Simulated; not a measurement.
# Te4Cu2I2, a composed functional: a self-consistent calculation at fixed positions

Program: an electronic-structure code (development build), plane waves with its own PAW datasets. The cell is a known structure type with other elements put in, then strained and with its atoms displaced. It was generated, and needn't be a real material.

## Input

Lengths are in Å, energies in eV and positions fractional. Keys for the starting density, mixing and convergence are left out.

```yaml
crystal:
  lattice:
    - [3.975521, -0.023642, -0.032961]
    - [-0.073321, 12.709072, 0.195166]
    - [-0.038528, 0.073558, 4.541593]
  atoms:
    - { symbol: Te, position: [0.502539, 0.077262, 0.199814] }
    - { symbol: Te, position: [0.500106, 0.416328, 0.19672] }
    - { symbol: Te, position: [0.493422, 0.918394, 0.807073] }
    - { symbol: Te, position: [0.50092, 0.582195, 0.802941] }
    - { symbol: Cu, position: [0.998647, 0.998981, 0.526215] }
    - { symbol: Cu, position: [0.993003, 0.496536, 0.483426] }
    - { symbol: I, position: [0.999853, 0.246454, 0.719884] }
    - { symbol: I, position: [0.975164, 0.742765, 0.278323] }
kpoints:
  mp_grid: { grid: [3, 1, 3], shift: [0, 0, 0] }
magnetization:
  spin_polarized: false
scf:
  occupations: { method: gaussian, width: 0.0105 }
hamiltonian:
  pseudopotentials: { kind: paw }
  xc:
    exchange: pbe
    correlation: pbe
    exx: [{ coeff: 0.204, omega: 0.783 }, { coeff: 0.129 }]
total_charge: 1
basis:
  ecutwfc: 420
```

## Result

The hybrid ran on the mesh above. Its free energy and density were then corrected to a 5×2×4 mesh, by adding the change that a PBE run showed between the two meshes.

- Free energy: -56222.0536 eV per cell, -7027.7567 eV per atom (its zero depends on the PAW datasets)
- Valence electrons: 135
- k-points at the start of the run: 5
- Spin: not polarised

Electrons near each atom are the smooth valence density's integral over a sphere (radii in Å: Te 1.40, Cu 1.40, I 1.40). The spheres may overlap, only waves up to 11 Å⁻¹ are summed, and the values aren't ionic charges.

| Atom | Electrons |
|---|---|
| Te 1 | 13.93 |
| Te 2 | 13.95 |
| Te 3 | 13.98 |
| Te 4 | 13.90 |
| Cu 5 | 18.48 |
| Cu 6 | 18.39 |
| I 7 | 14.95 |
| I 8 | 14.96 |

Long-wave Fourier components of the smooth valence density, as its integral over the cell times exp(-iG·r), in electrons:

| h k l | d, Å | Re | Im |
|---|---|---|---|
| 0 1 0 | 12.704 | -0.06 | -0.06 |
| 0 2 0 | 6.352 | 34.6 | -0.47 |
| 0 0 1 | 4.540 | -21.8 | 0.80 |
| 0 1 1 | 4.318 | 3.68 | 5.62 |
| 0 3 0 | 4.234 | 2.46 | -0.59 |
| 0 1 -1 | 4.233 | -3.01 | -4.24 |
| 1 0 0 | 3.975 | 11.5 | 2.57 |
| 1 -1 0 | 3.806 | 1.10 | -0.39 |
| 1 1 0 | 3.781 | -2.03 | -1.52 |
| 0 2 1 | 3.749 | -19.5 | 0.50 |
| 0 2 -1 | 3.640 | -19.4 | -0.60 |
| 1 -2 0 | 3.387 | -13.6 | 0.02 |
| 1 2 0 | 3.353 | -12.1 | -2.04 |
| 0 4 0 | 3.176 | 33.3 | 3.95 |

This state isn't known to be the ground state.
